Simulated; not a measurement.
# N2IC4Lu, PBE: a self-consistent calculation at fixed positions

Program: an electronic-structure code (development build), plane waves with its own PAW datasets. The cell is a known structure type with other elements put in, at an estimated volume. It was generated, and needn't be a real material.

## Input

Lengths are in Å, energies in eV and positions fractional. Keys for the starting density, mixing and convergence are left out.

```yaml
crystal:
  lattice:
    - [3.421444, 0.0, 0.0]
    - [0.0, 3.421444, 0.0]
    - [0.0, 0.0, 8.434986]
  atoms:
    - { symbol: "N", position: [0.5, 0.5, 0.7428] }
    - { symbol: "N", position: [0.5, 0.5, 0.2572] }
    - { symbol: I, position: [0.0, 0.0, 0.5] }
    - { symbol: C, position: [0.5, 0.0, 0.86] }
    - { symbol: C, position: [0.0, 0.5, 0.86] }
    - { symbol: C, position: [0.5, 0.0, 0.14] }
    - { symbol: C, position: [0.0, 0.5, 0.14] }
    - { symbol: Lu, position: [0.0, 0.0, 0.0] }
kpoints:
  mp_grid: { grid: [5, 5, 2], shift: [0.5, 0.5, 0.5] }
magnetization:
  spin_polarized: false
scf:
  occupations: { method: fermi_dirac }
  lower_state_search: "off"
hamiltonian:
  pseudopotentials: { kind: paw }
  xc: pbe
basis:
  ecutwfc: 420
```

## Result

- Free energy: -23993.2072 eV per cell, -2999.1509 eV per atom (its zero depends on the PAW datasets)
- Energy extrapolated to zero smearing: -23993.1486 eV per cell
- Valence electrons: 68
- k-points at the start of the run: 6
- Spin: not polarised

Electrons near each atom are the smooth valence density's integral over a sphere (radii in Å: N 1.02, I 1.40, C 1.06, Lu 1.40). The spheres may overlap, only waves up to 11 Å⁻¹ are summed, and the values aren't ionic charges.

| Atom | Electrons |
|---|---|
| N 1 | 4.37 |
| N 2 | 4.37 |
| I 3 | 14.88 |
| C 4 | 3.56 |
| C 5 | 3.56 |
| C 6 | 3.56 |
| C 7 | 3.56 |
| Lu 8 | 24.66 |

Long-wave Fourier components of the smooth valence density, as its integral over the cell times exp(-iG·r), in electrons:

| h k l | d, Å | Re | Im |
|---|---|---|---|
| 0 0 1 | 8.435 | 16.9 | 0.00 |
| 0 0 2 | 4.218 | 22.8 | 0.00 |
| 0 1 0 | 3.421 | 22.8 | 0.00 |
| 1 0 0 | 3.421 | 22.8 | 0.00 |
| 0 1 1 | 3.171 | 7.78 | 0.00 |
| 0 1 -1 | 3.171 | 7.78 | 0.00 |
| 1 0 1 | 3.171 | 7.78 | 0.00 |
| 1 0 -1 | 3.171 | 7.78 | 0.00 |
| 0 0 3 | 2.812 | 0.97 | 0.00 |
| 0 1 2 | 2.657 | 30.7 | 0.00 |
| 0 1 -2 | 2.657 | 30.7 | 0.00 |
| 1 0 2 | 2.657 | 30.7 | 0.00 |
| 1 0 -2 | 2.657 | 30.7 | 0.00 |
| 1 1 0 | 2.419 | 21.5 | 0.00 |

This state isn't known to be the ground state.
